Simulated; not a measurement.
# Hg2S8PdK2, RPBE: a self-consistent calculation at fixed positions

Program: an electronic-structure code (development build), plane waves with its own PAW datasets. The cell is a known structure type with other elements put in, at an estimated volume. It was generated, and needn't be a real material.

## Input

Lengths are in Å, energies in eV and positions fractional. Keys for the starting density, mixing and convergence are left out.

```yaml
crystal:
  lattice:
    - [5.431022, 3.234827, 0.0]
    - [5.431022, -3.234827, 0.0]
    - [3.185142, 0.0, -8.770149]
  atoms:
    - { symbol: Hg, position: [0.1336, 0.1336, 0.6018] }
    - { symbol: Hg, position: [0.8664, 0.8664, 0.3982] }
    - { symbol: S, position: [0.9191, 0.9191, 0.691] }
    - { symbol: S, position: [0.0809, 0.0809, 0.309] }
    - { symbol: S, position: [0.8981, 0.3693, 0.865] }
    - { symbol: S, position: [0.6307, 0.1019, 0.135] }
    - { symbol: S, position: [0.1019, 0.6307, 0.135] }
    - { symbol: S, position: [0.3693, 0.8981, 0.865] }
    - { symbol: Pd, position: [0.0, 0.0, 0.0] }
    - { symbol: K, position: [0.3732, 0.3732, 0.8335] }
    - { symbol: K, position: [0.6268, 0.6268, 0.1665] }
    - { symbol: S, position: [0.3472, 0.3472, 0.499] }
    - { symbol: S, position: [0.6528, 0.6528, 0.501] }
kpoints:
  mp_grid: { grid: [4, 4, 2], shift: [0.0, 0.0, 0.5] }
magnetization:
  spin_polarized: false
scf:
  occupations: { method: fermi_dirac }
  lower_state_search: "off"
hamiltonian:
  pseudopotentials: { kind: paw }
  xc: rpbe
basis:
  ecutwfc: 420
```

## Result

- Free energy: -44960.9556 eV per cell, -3458.5350 eV per atom (its zero depends on the PAW datasets)
- Energy extrapolated to zero smearing: -44960.6356 eV per cell
- Valence electrons: 124
- k-points at the start of the run: 10
- Spin: not polarised

Electrons near each atom are the smooth valence density's integral over a sphere (radii in Å: Hg 1.40, S 1.32, Pd 1.40, K 1.40). The spheres may overlap, only waves up to 11 Å⁻¹ are summed, and the values aren't ionic charges.

| Atom | Electrons |
|---|---|
| Hg 1 | 18.90 |
| Hg 2 | 18.90 |
| S 3 | 5.28 |
| S 4 | 5.28 |
| S 5 | 5.27 |
| S 6 | 5.27 |
| S 7 | 5.27 |
| S 8 | 5.27 |
| Pd 9 | 17.93 |
| K 10 | 7.88 |
| K 11 | 7.88 |
| S 12 | 5.30 |
| S 13 | 5.30 |

Long-wave Fourier components of the smooth valence density, as its integral over the cell times exp(-iG·r), in electrons:

| h k l | d, Å | Re | Im |
|---|---|---|---|
| 0 0 1 | 8.770 | -5.39 | 0.00 |
| 0 1 0 | 5.465 | 32.0 | 0.00 |
| 1 0 0 | 5.465 | 32.0 | 0.00 |
| 1 1 1 | 5.261 | 32.2 | 0.00 |
| 1 1 0 | 5.105 | 10.9 | 0.00 |
| 0 1 1 | 5.073 | 15.7 | 0.00 |
| 1 0 1 | 5.073 | 15.7 | 0.00 |
| 0 0 2 | 4.385 | 16.9 | 0.00 |
| 0 1 -1 | 4.299 | -23.2 | 0.00 |
| 1 0 -1 | 4.299 | -23.2 | 0.00 |
| 1 1 2 | 4.087 | -12.7 | 0.00 |
| 1 1 -1 | 3.874 | 4.07 | 0.00 |
| 0 1 2 | 3.773 | 4.53 | 0.00 |
| 1 0 2 | 3.773 | 4.53 | 0.00 |

This state isn't known to be the ground state.
